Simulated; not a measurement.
# Hg2Pd4, LDA: a self-consistent calculation at fixed positions

Program: an electronic-structure code (development build), plane waves with its own PAW datasets. The cell is a known structure type with other elements put in, at an estimated volume. It was generated, and needn't be a real material.

## Input

Lengths are in Å, energies in eV and positions fractional. Keys for the starting density, mixing and convergence are left out.

```yaml
crystal:
  lattice:
    - [1.95366118, 2.86838362, 0.0]
    - [1.95366118, -2.86838362, 0.0]
    - [0.0, 0.0, -10.51613984]
  atoms:
    - { symbol: Hg, position: [0.333, 0.667, 0.0] }
    - { symbol: Hg, position: [0.667, 0.333, 0.5] }
    - { symbol: Pd, position: [0.061, 0.939, 0.866] }
    - { symbol: Pd, position: [0.939, 0.061, 0.366] }
    - { symbol: Pd, position: [0.395, 0.605, 0.634] }
    - { symbol: Pd, position: [0.605, 0.395, 0.134] }
kpoints:
  mp_grid: { grid: [6, 6, 2], shift: [0.0, 0.0, 0.0] }
magnetization:
  spin_polarized: false
scf:
  occupations: { method: fermi_dirac, width: 0.0628 }
  lower_state_search: "off"
hamiltonian:
  pseudopotentials: { kind: paw }
  xc: lda
basis:
  ecutwfc: 420
```

## Result

- Free energy: -54411.7320 eV per cell, -9068.6220 eV per atom (its zero depends on the PAW datasets)
- Energy extrapolated to zero smearing: -54411.7090 eV per cell
- Valence electrons: 112
- k-points at the start of the run: 26
- Spin: not polarised

Electrons near each atom are the smooth valence density's integral over a sphere (radii in Å: Hg 1.40, Pd 1.40). The spheres may overlap, only waves up to 11 Å⁻¹ are summed, and the values aren't ionic charges.

| Atom | Electrons |
|---|---|
| Hg 1 | 19.64 |
| Hg 2 | 19.64 |
| Pd 3 | 17.64 |
| Pd 4 | 17.64 |
| Pd 5 | 17.64 |
| Pd 6 | 17.64 |

Long-wave Fourier components of the smooth valence density, as its integral over the cell times exp(-iG·r), in electrons:

| h k l | d, Å | Re | Im |
|---|---|---|---|
| 0 0 2 | 5.258 | 26.8 | 0.00 |
| 0 1 0 | 3.229 | -9.82 | 0.00 |
| 1 0 0 | 3.229 | -9.82 | 0.00 |
| 0 1 1 | 3.087 | -17.5 | 18.3 |
| 0 1 -1 | 3.087 | 17.5 | 18.3 |
| 1 0 1 | 3.087 | 17.5 | -18.3 |
| 1 0 -1 | 3.087 | -17.5 | -18.3 |
| 1 -1 0 | 2.868 | 9.69 | 0.00 |
| 1 -1 1 | 2.767 | -4.39 | -4.13 |
| 1 -1 -1 | 2.767 | 4.39 | -4.13 |
| 0 1 2 | 2.752 | -11.8 | 36.9 |
| 0 1 -2 | 2.752 | -11.8 | -36.9 |
| 1 0 2 | 2.752 | -11.8 | 36.9 |
| 1 0 -2 | 2.752 | -11.8 | -36.9 |

This state isn't known to be the ground state.
